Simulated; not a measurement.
# Pr2O2Te, PBE +U: a self-consistent calculation at fixed positions

Program: an electronic-structure code (development build), plane waves with its own PAW datasets. The cell is strained, with displaced atoms. It was generated, and needn't be a real material.

## Input

Lengths are in Å, energies in eV and positions fractional. Keys for the starting density, mixing and convergence are left out.

```yaml
crystal:
  lattice:
    - [0.016667, 4.258415, 0.086415]
    - [3.978751, 0.016667, 0.117222]
    - [1.811914, 2.000575, -6.01417]
  atoms:
    - { symbol: Pr, position: [0.319898, 0.340939, 0.304956], spin: 2.0 }
    - { symbol: Pr, position: [0.68647, 0.651126, 0.70635], spin: 2.0 }
    - { symbol: O, position: [0.240537, 0.801388, 0.517881] }
    - { symbol: O, position: [0.786888, 0.287281, 0.508874] }
    - { symbol: Te, position: [0.010159, 0.063611, 0.957373] }
kpoints:
  mp_grid: { grid: [5, 5, 3], shift: [0.0, 0.0, 0.0] }
magnetization:
  spin_polarized: true
scf:
  occupations: { method: tetrahedron }
hamiltonian:
  pseudopotentials: { kind: paw }
  xc: pbe
  hubbard:
    projectors: all-electron-ortho-atomic
    sites: [{ species: Pr, l: f, u_eff: 2.36 }]
basis:
  ecutwfc: 420
```

## Result

- Free energy: -21991.5846 eV per cell, -4398.3169 eV per atom (its zero depends on the PAW datasets)
- Valence electrons: 54
- k-points at the start of the run: 38
- Spin: collinear
- Total spin moment of the cell: about 4.0 μB

Electrons near each atom are the smooth valence density's integral over a sphere (radii in Å: Pr 1.40, O 0.95, Te 1.40). The spheres may overlap, only waves up to 11 Å⁻¹ are summed, and the values aren't ionic charges. The spin moments are the program's own, from other spheres that don't overlap.

| Atom | Electrons | Spin moment, μB |
|---|---|---|
| Pr 1 | 10.45 | 1.87 |
| Pr 2 | 10.55 | 1.83 |
| O 3 | 5.68 | -0.03 |
| O 4 | 5.71 | -0.03 |
| Te 5 | 14.27 | -0.03 |

Long-wave Fourier components of the smooth valence density, as its integral over the cell times exp(-iG·r), in electrons:

| h k l | d, Å | Re | Im |
|---|---|---|---|
| 0 0 1 | 6.104 | -4.20 | 4.89 |
| 1 0 0 | 4.072 | 6.94 | -0.71 |
| 1 0 1 | 3.966 | -1.27 | 3.18 |
| 0 1 0 | 3.846 | 2.56 | -4.77 |
| 0 1 1 | 3.714 | 1.44 | -1.18 |
| 0 0 2 | 3.052 | 7.91 | 4.04 |
| 1 0 -1 | 3.005 | 18.6 | -2.86 |
| 0 1 -1 | 2.932 | 17.6 | -5.05 |
| 1 1 1 | 2.913 | 11.4 | 1.77 |
| 1 -1 0 | 2.895 | 10.6 | 0.85 |
| 1 0 2 | 2.881 | 18.0 | 3.07 |
| 0 1 2 | 2.762 | 18.7 | 0.35 |
| 1 1 0 | 2.707 | 10.4 | -6.87 |
| 1 -1 1 | 2.631 | 13.7 | 5.67 |

This state isn't known to be the ground state. An open f shell has many self-consistent states, and a run often ends in a higher one.
